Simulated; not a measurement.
# IrAg, a composed functional: a self-consistent calculation at fixed positions

Program: an electronic-structure code (development build), plane waves with its own PAW datasets. The system is an isolated atom, molecule or cluster in a periodic box.

## Input

Lengths are in Å, energies in eV and positions fractional. Keys for the starting density, mixing and convergence are left out.

```yaml
crystal:
  lattice:
    - [11.947969, 0.0, 0.0]
    - [0.0, 11.947969, 0.0]
    - [0.0, 0.0, 11.947969]
  atoms:
    - { symbol: Ir, position: [0.5, 0.5, 0.30914921], spin: 3.0 }
    - { symbol: Ag, position: [0.5, 0.5, 0.69085079], spin: -1.0 }
kpoints:
  mp_grid: { grid: [1, 1, 1], shift: [0.0, 0.0, 0.0] }
magnetization:
  spin_polarized: true
scf:
  occupations: { method: gaussian, width: 0.1507 }
hamiltonian:
  pseudopotentials: { kind: paw }
  xc: { exchange: slater, correlation: pbe }
basis:
  ecutwfc: 420
```

## Result

- Free energy: -18963.2663 eV per cell, -9481.6332 eV per atom (its zero depends on the PAW datasets)
- Energy extrapolated to zero smearing: -18963.1450 eV per cell
- Valence electrons: 36
- k-points at the start of the run: 1
- Spin: collinear
- Total spin moment of the cell: about 2.0 μB

Electrons near each atom are the smooth valence density's integral over a sphere (radii in Å: Ir 1.40, Ag 1.40). The spheres may overlap, only waves up to 11 Å⁻¹ are summed, and the values aren't ionic charges. The spin moments are the program's own, from other spheres that don't overlap.

| Atom | Electrons | Spin moment, μB |
|---|---|---|
| Ir 1 | 15.27 | 2.74 |
| Ag 2 | 17.76 | -0.63 |

Long-wave Fourier components of the smooth valence density, as its integral over the cell times exp(-iG·r), in electrons:

| h k l | d, Å | Re | Im |
|---|---|---|---|
| 0 0 1 | 11.948 | -12.7 | 1.73 |
| 0 1 0 | 11.948 | -34.8 | 0.00 |
| 1 0 0 | 11.948 | -34.8 | 0.00 |
| 0 1 1 | 8.448 | 12.3 | -1.86 |
| 0 1 -1 | 8.448 | 12.3 | 1.86 |
| 1 0 1 | 8.448 | 12.3 | -1.86 |
| 1 0 -1 | 8.448 | 12.3 | 1.86 |
| 1 1 0 | 8.448 | 33.6 | 0.00 |
| 1 -1 0 | 8.448 | 33.6 | 0.00 |
| 1 1 1 | 6.898 | -11.9 | 1.97 |
| 1 1 -1 | 6.898 | -11.9 | -1.97 |
| 1 -1 1 | 6.898 | -11.9 | 1.97 |
| 1 -1 -1 | 6.898 | -11.9 | -1.97 |
| 0 0 2 | 5.974 | -23.1 | -1.48 |

This state isn't known to be the ground state.
